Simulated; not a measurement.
# Si2Mn2Tb, r2SCAN: a self-consistent calculation at fixed positions

Program: an electronic-structure code (development build), plane waves with its own PAW datasets. The cell is strained, with displaced atoms. It was generated, and needn't be a real material.

## Input

Lengths are in Å, energies in eV and positions fractional. Keys for the starting density, mixing and convergence are left out.

```yaml
crystal:
  lattice:
    - [0.049368, 3.989675, -0.075201]
    - [3.939609, 0.049368, 0.00019]
    - [1.994236, 2.119675, -5.295962]
  atoms:
    - { symbol: Si, position: [0.411917, 0.412575, 0.190416] }
    - { symbol: Si, position: [0.625927, 0.636031, 0.753568] }
    - { symbol: Mn, position: [0.69306, 0.223593, 0.53257] }
    - { symbol: Mn, position: [0.231911, 0.701387, 0.491277] }
    - { symbol: Tb, position: [0.0138, 0.005999, 0.005695] }
kpoints:
  mp_grid: { grid: [5, 5, 4], shift: [0.0, 0.5, 0.5] }
magnetization:
  spin_polarized: false
scf:
  occupations: { method: fermi_dirac }
hamiltonian:
  pseudopotentials: { kind: paw }
  xc: r2scan
basis:
  ecutwfc: 500
```

## Result

- Free energy: -19037.5805 eV per cell, -3807.5161 eV per atom (its zero depends on the PAW datasets)
- Energy extrapolated to zero smearing: -19037.4227 eV per cell
- Valence electrons: 57
- k-points at the start of the run: 50
- Spin: not polarised

Electrons near each atom are the smooth valence density's integral over a sphere (radii in Å: Si 1.40, Mn 1.40, Tb 1.40). The spheres may overlap, only waves up to 11 Å⁻¹ are summed, and the values aren't ionic charges.

| Atom | Electrons |
|---|---|
| Si 1 | 3.63 |
| Si 2 | 3.94 |
| Mn 3 | 14.68 |
| Mn 4 | 14.64 |
| Tb 5 | 16.83 |

Long-wave Fourier components of the smooth valence density, as its integral over the cell times exp(-iG·r), in electrons:

| h k l | d, Å | Re | Im |
|---|---|---|---|
| 0 0 1 | 5.256 | -9.36 | 1.60 |
| 1 0 1 | 3.775 | 10.4 | -1.87 |
| 0 1 0 | 3.689 | 9.11 | -0.47 |
| 0 1 1 | 3.687 | 15.2 | -0.30 |
| 1 0 0 | 3.682 | 7.76 | -1.50 |
| 1 1 1 | 2.837 | -5.70 | -9.77 |
| 1 -1 0 | 2.768 | -6.88 | -0.46 |
| 1 0 2 | 2.683 | 13.8 | -1.27 |
| 0 0 2 | 2.628 | 27.1 | -4.01 |
| 0 1 -1 | 2.619 | 9.84 | -0.63 |
| 0 1 2 | 2.617 | 4.69 | -1.56 |
| 1 0 -1 | 2.584 | 15.2 | 0.72 |
| 1 1 2 | 2.525 | 27.1 | 3.81 |
| 1 -1 1 | 2.476 | 27.9 | -2.15 |

This state isn't known to be the ground state.
